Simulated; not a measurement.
# Cs2Tm2Cd2Te6, PBEsol: a self-consistent calculation at fixed positions

Program: an electronic-structure code (development build), plane waves with its own PAW datasets. The cell is strained, with displaced atoms. It was generated, and needn't be a real material.

## Input

Lengths are in Å, energies in eV and positions fractional. Keys for the starting density, mixing and convergence are left out.

```yaml
crystal:
  lattice:
    - [4.388974, 0.001025, -0.002227]
    - [2.192552, -8.277988, -0.009236]
    - [0.005843, -0.011294, -11.510128]
  atoms:
    - { symbol: Cs, position: [0.279809, 0.489272, 0.282622] }
    - { symbol: Cs, position: [0.821153, 0.506815, 0.746874] }
    - { symbol: Tm, position: [0.007839, 0.000729, 0.514365] }
    - { symbol: Tm, position: [0.987947, 0.005535, 0.011004] }
    - { symbol: Cd, position: [0.497121, 0.061008, 0.753781] }
    - { symbol: Cd, position: [0.480018, 0.94291, 0.243445] }
    - { symbol: Te, position: [0.4318, 0.214173, 0.545281] }
    - { symbol: Te, position: [0.642301, 0.74729, 0.021136] }
    - { symbol: Te, position: [0.562845, 0.781401, 0.44092] }
    - { symbol: Te, position: [0.38021, 0.237343, 0.946751] }
    - { symbol: Te, position: [0.055133, 0.857606, 0.742752] }
    - { symbol: Te, position: [0.939795, 0.137506, 0.24653] }
kpoints:
  mp_grid: { grid: [4, 2, 2], shift: [0.0, 0.0, 0.0] }
magnetization:
  spin_polarized: false
scf:
  occupations: { method: fermi_dirac }
  lower_state_search: "off"
hamiltonian:
  pseudopotentials: { kind: paw }
  xc: pbesol
basis:
  ecutwfc: 420
```

## Result

- Free energy: -94549.7903 eV per cell, -7879.1492 eV per atom (its zero depends on the PAW datasets)
- Energy extrapolated to zero smearing: -94549.3711 eV per cell
- Valence electrons: 200
- k-points at the start of the run: 12
- Spin: not polarised

Electrons near each atom are the smooth valence density's integral over a sphere (radii in Å: Cs 1.40, Tm 1.40, Cd 1.40, Te 1.40). The spheres may overlap, only waves up to 11 Å⁻¹ are summed, and the values aren't ionic charges.

| Atom | Electrons |
|---|---|
| Cs 1 | 6.68 |
| Cs 2 | 6.69 |
| Tm 3 | 21.00 |
| Tm 4 | 20.86 |
| Cd 5 | 18.92 |
| Cd 6 | 18.89 |
| Te 7 | 14.28 |
| Te 8 | 14.11 |
| Te 9 | 14.26 |
| Te 10 | 14.20 |
| Te 11 | 14.26 |
| Te 12 | 14.28 |

Long-wave Fourier components of the smooth valence density, as its integral over the cell times exp(-iG·r), in electrons:

| h k l | d, Å | Re | Im |
|---|---|---|---|
| 0 0 1 | 11.510 | -0.20 | 2.40 |
| 0 1 0 | 8.278 | 88.9 | -1.03 |
| 0 1 1 | 6.727 | 3.68 | -0.08 |
| 0 1 -1 | 6.715 | -8.44 | -0.25 |
| 0 0 2 | 5.755 | 10.8 | 0.17 |
| 0 1 2 | 4.730 | 3.40 | -8.27 |
| 0 1 -2 | 4.721 | 8.58 | 9.48 |
| 1 0 0 | 4.243 | -9.79 | -1.07 |
| 1 1 0 | 4.242 | -5.37 | -0.80 |
| 0 2 0 | 4.139 | 20.0 | -4.80 |
| 1 1 1 | 3.982 | -30.6 | -4.32 |
| 1 0 1 | 3.982 | 8.61 | 7.56 |
| 1 0 -1 | 3.980 | -1.09 | 2.90 |
| 1 1 -1 | 3.978 | 19.9 | 5.20 |

This state isn't known to be the ground state.
